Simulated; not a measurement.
# Ga2Sb4Tl2, r2SCAN: a self-consistent calculation at fixed positions

Program: an electronic-structure code (development build), plane waves with its own PAW datasets. The cell is a known structure type with other elements put in, at an estimated volume. It was generated, and needn't be a real material.

## Input

Lengths are in Å, energies in eV and positions fractional. Keys for the starting density, mixing and convergence are left out.

```yaml
crystal:
  lattice:
    - [0.0, 0.0, 6.579732]
    - [4.039371, -4.039371, 3.289866]
    - [4.039371, 4.039371, -3.289866]
  atoms:
    - { symbol: Ga, position: [0.75, 0.5, 0.5] }
    - { symbol: Ga, position: [0.25, 0.5, 0.5] }
    - { symbol: Sb, position: [0.67, 0.5, 0.84] }
    - { symbol: Sb, position: [0.17, 0.16, 0.5] }
    - { symbol: Sb, position: [0.33, 0.5, 0.16] }
    - { symbol: Sb, position: [0.83, 0.84, 0.5] }
    - { symbol: Tl, position: [0.25, 0.0, 0.0] }
    - { symbol: Tl, position: [0.75, 0.0, 0.0] }
kpoints:
  mp_grid: { grid: [4, 3, 3], shift: [0.0, 0.5, 0.5] }
magnetization:
  spin_polarized: false
scf:
  occupations: { method: fermi_dirac }
  lower_state_search: "off"
hamiltonian:
  pseudopotentials: { kind: paw }
  xc: r2scan
basis:
  ecutwfc: 500
```

## Result

- Free energy: -56492.4608 eV per cell, -7061.5576 eV per atom (its zero depends on the PAW datasets)
- Energy extrapolated to zero smearing: -56492.3653 eV per cell
- Valence electrons: 112
- k-points at the start of the run: 14
- Spin: not polarised

Electrons near each atom are the smooth valence density's integral over a sphere (radii in Å: Ga 1.40, Sb 1.40, Tl 1.40). The spheres may overlap, only waves up to 11 Å⁻¹ are summed, and the values aren't ionic charges.

| Atom | Electrons |
|---|---|
| Ga 1 | 12.31 |
| Ga 2 | 12.31 |
| Sb 3 | 13.15 |
| Sb 4 | 13.15 |
| Sb 5 | 13.15 |
| Sb 6 | 13.15 |
| Tl 7 | 11.21 |
| Tl 8 | 11.21 |

Long-wave Fourier components of the smooth valence density, as its integral over the cell times exp(-iG·r), in electrons:

| h k l | d, Å | Re | Im |
|---|---|---|---|
| 0 0 1 | 5.713 | -13.6 | 0.00 |
| 0 1 0 | 5.713 | -13.6 | 0.00 |
| 0 1 1 | 4.039 | 15.3 | 0.00 |
| 0 1 -1 | 4.039 | 15.3 | 0.00 |
| 2 1 -1 | 3.290 | 3.85 | 0.00 |
| 1 0 1 | 3.167 | -27.4 | 0.00 |
| 1 0 -2 | 3.167 | 27.4 | 0.00 |
| 1 1 1 | 3.167 | 27.4 | 0.00 |
| 1 1 -2 | 3.167 | -27.4 | 0.00 |
| 1 2 0 | 3.167 | -27.4 | 0.00 |
| 1 2 -1 | 3.167 | 27.4 | 0.00 |
| 1 -1 0 | 3.167 | 27.4 | 0.00 |
| 1 -1 -1 | 3.167 | -27.4 | 0.00 |
| 0 0 2 | 2.856 | 40.6 | 0.00 |

This state isn't known to be the ground state.
